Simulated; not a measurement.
# P2Tl2O8, PBE: a self-consistent calculation at fixed positions

Program: an electronic-structure code (development build), plane waves with its own PAW datasets. The cell is strained, with displaced atoms. It was generated, and needn't be a real material.

## Input

Lengths are in Å, energies in eV and positions fractional. Keys for the starting density, mixing and convergence are left out.

```yaml
crystal:
  lattice:
    - [2.683327, 3.990809, -0.011249]
    - [2.683671, -3.99104, 0.011442]
    - [-0.000253, 0.020031, -7.039556]
  atoms:
    - { symbol: P, position: [0.381555, 0.636835, 0.739381] }
    - { symbol: P, position: [0.645205, 0.332051, 0.246358] }
    - { symbol: Tl, position: [0.989303, 0.989428, 0.008505] }
    - { symbol: Tl, position: [0.99428, 0.993381, 0.501252] }
    - { symbol: O, position: [0.719721, 0.784456, 0.739091] }
    - { symbol: O, position: [0.298579, 0.221239, 0.248843] }
    - { symbol: O, position: [0.756651, 0.699748, 0.235838] }
    - { symbol: O, position: [0.222092, 0.291428, 0.755942] }
    - { symbol: O, position: [0.221826, 0.759739, 0.928332] }
    - { symbol: O, position: [0.739969, 0.233886, 0.420263] }
    - { symbol: O, position: [0.732962, 0.218028, 0.076856] }
    - { symbol: O, position: [0.233321, 0.752423, 0.574198] }
kpoints:
  mp_grid: { grid: [4, 4, 3], shift: [0.0, 0.0, 0.5] }
magnetization:
  spin_polarized: false
scf:
  occupations: { method: fermi_dirac }
  lower_state_search: "off"
hamiltonian:
  pseudopotentials: { kind: paw }
  xc: pbe
basis:
  ecutwfc: 420
```

## Result

- Free energy: -28935.0543 eV per cell, -2411.2545 eV per atom (its zero depends on the PAW datasets)
- Energy extrapolated to zero smearing: -28935.0542 eV per cell
- Valence electrons: 84
- k-points at the start of the run: 26
- Spin: not polarised

Electrons near each atom are the smooth valence density's integral over a sphere (radii in Å: P 1.39, Tl 1.40, O 0.95). The spheres may overlap, only waves up to 11 Å⁻¹ are summed, and the values aren't ionic charges.

| Atom | Electrons |
|---|---|
| P 1 | 8.80 |
| P 2 | 10.33 |
| Tl 3 | 11.67 |
| Tl 4 | 11.48 |
| O 5 | 5.95 |
| O 6 | 5.91 |
| O 7 | 5.82 |
| O 8 | 5.88 |
| O 9 | 5.81 |
| O 10 | 6.02 |
| O 11 | 6.06 |
| O 12 | 5.91 |

Long-wave Fourier components of the smooth valence density, as its integral over the cell times exp(-iG·r), in electrons:

| h k l | d, Å | Re | Im |
|---|---|---|---|
| 0 0 1 | 7.040 | 0.33 | -0.92 |
| 0 1 0 | 4.454 | 16.4 | 0.71 |
| 1 0 0 | 4.454 | 13.9 | 1.45 |
| 1 -1 0 | 3.991 | 14.3 | -1.06 |
| 0 1 -1 | 3.769 | 13.5 | 0.82 |
| 1 0 1 | 3.769 | 13.0 | 1.98 |
| 0 1 1 | 3.758 | -12.5 | -0.85 |
| 1 0 -1 | 3.758 | -12.4 | -1.36 |
| 0 0 2 | 3.520 | 3.62 | -2.55 |
| 1 -1 1 | 3.480 | -10.3 | 0.03 |
| 1 -1 -1 | 3.463 | 10.9 | -1.30 |
| 0 1 -2 | 2.766 | 13.7 | 2.33 |
| 1 0 2 | 2.766 | 17.1 | -0.06 |
| 1 0 -2 | 2.757 | 14.4 | 0.03 |

This state isn't known to be the ground state.
